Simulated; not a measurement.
# Tl2Ta2S4, a composed functional: a self-consistent calculation at fixed positions

Program: an electronic-structure code (development build), plane waves with its own PAW datasets. The cell is a known structure type with other elements put in, at an estimated volume, with no exact symmetry. It was generated, and needn't be a real material.

## Input

Lengths are in Å, energies in eV and positions fractional. Keys for the starting density, mixing and convergence are left out.

```yaml
crystal:
  lattice:
    - [0.0025095, -0.00242737, 6.3048407]
    - [3.95867077, -3.95560867, 3.15551844]
    - [3.95630626, 3.95575367, -3.15236915]
  atoms:
    - { symbol: Tl, position: [0.25592, 0.996272, 0.006963] }
    - { symbol: Tl, position: [0.749134, 0.000686, 0.993618] }
    - { symbol: Ta, position: [0.757299, 0.495916, 0.501431] }
    - { symbol: Ta, position: [0.253266, 0.500153, 0.49794] }
    - { symbol: S, position: [0.661808, 0.499802, 0.825184] }
    - { symbol: S, position: [0.154114, 0.181296, 0.502321] }
    - { symbol: S, position: [0.343127, 0.497824, 0.181993] }
    - { symbol: S, position: [0.858276, 0.80799, 0.508032] }
kpoints:
  mp_grid: { grid: [4, 3, 3], shift: [0.5, 0.0, 0.0] }
magnetization:
  spin_polarized: false
scf:
  occupations: { method: fermi_dirac }
  lower_state_search: "off"
hamiltonian:
  pseudopotentials: { kind: paw }
  xc: { exchange: r2scan, correlation: pbe }
basis:
  ecutwfc: 500
```

## Result

- Free energy: -46426.6567 eV per cell, -5803.3321 eV per atom (its zero depends on the PAW datasets)
- Energy extrapolated to zero smearing: -46426.5744 eV per cell
- Valence electrons: 76
- k-points at the start of the run: 18
- Spin: not polarised

Electrons near each atom are the smooth valence density's integral over a sphere (radii in Å: Tl 1.40, Ta 1.40, S 1.32). The spheres may overlap, only waves up to 11 Å⁻¹ are summed, and the values aren't ionic charges.

| Atom | Electrons |
|---|---|
| Tl 1 | 11.17 |
| Tl 2 | 11.17 |
| Ta 3 | 11.33 |
| Ta 4 | 11.33 |
| S 5 | 5.46 |
| S 6 | 5.51 |
| S 7 | 5.50 |
| S 8 | 5.55 |

Long-wave Fourier components of the smooth valence density, as its integral over the cell times exp(-iG·r), in electrons:

| h k l | d, Å | Re | Im |
|---|---|---|---|
| 0 0 1 | 5.595 | -5.12 | 0.14 |
| 0 1 0 | 5.595 | -5.57 | 0.00 |
| 1 1 0 | 4.933 | 0.11 | -0.01 |
| 1 1 -1 | 4.932 | 0.39 | 0.06 |
| 1 0 -1 | 4.930 | -0.16 | 0.06 |
| 1 0 0 | 4.928 | 0.35 | -0.14 |
| 0 1 1 | 3.958 | 28.1 | 0.42 |
| 0 1 -1 | 3.954 | 28.4 | 0.11 |
| 2 1 -1 | 3.152 | -16.8 | 1.02 |
| 1 2 0 | 3.087 | -8.61 | -0.16 |
| 1 1 1 | 3.087 | 7.74 | -0.29 |
| 1 2 -1 | 3.086 | 9.53 | 0.39 |
| 1 0 -2 | 3.086 | 9.50 | 0.24 |
| 1 1 -2 | 3.086 | -7.17 | -0.39 |

This state isn't known to be the ground state.
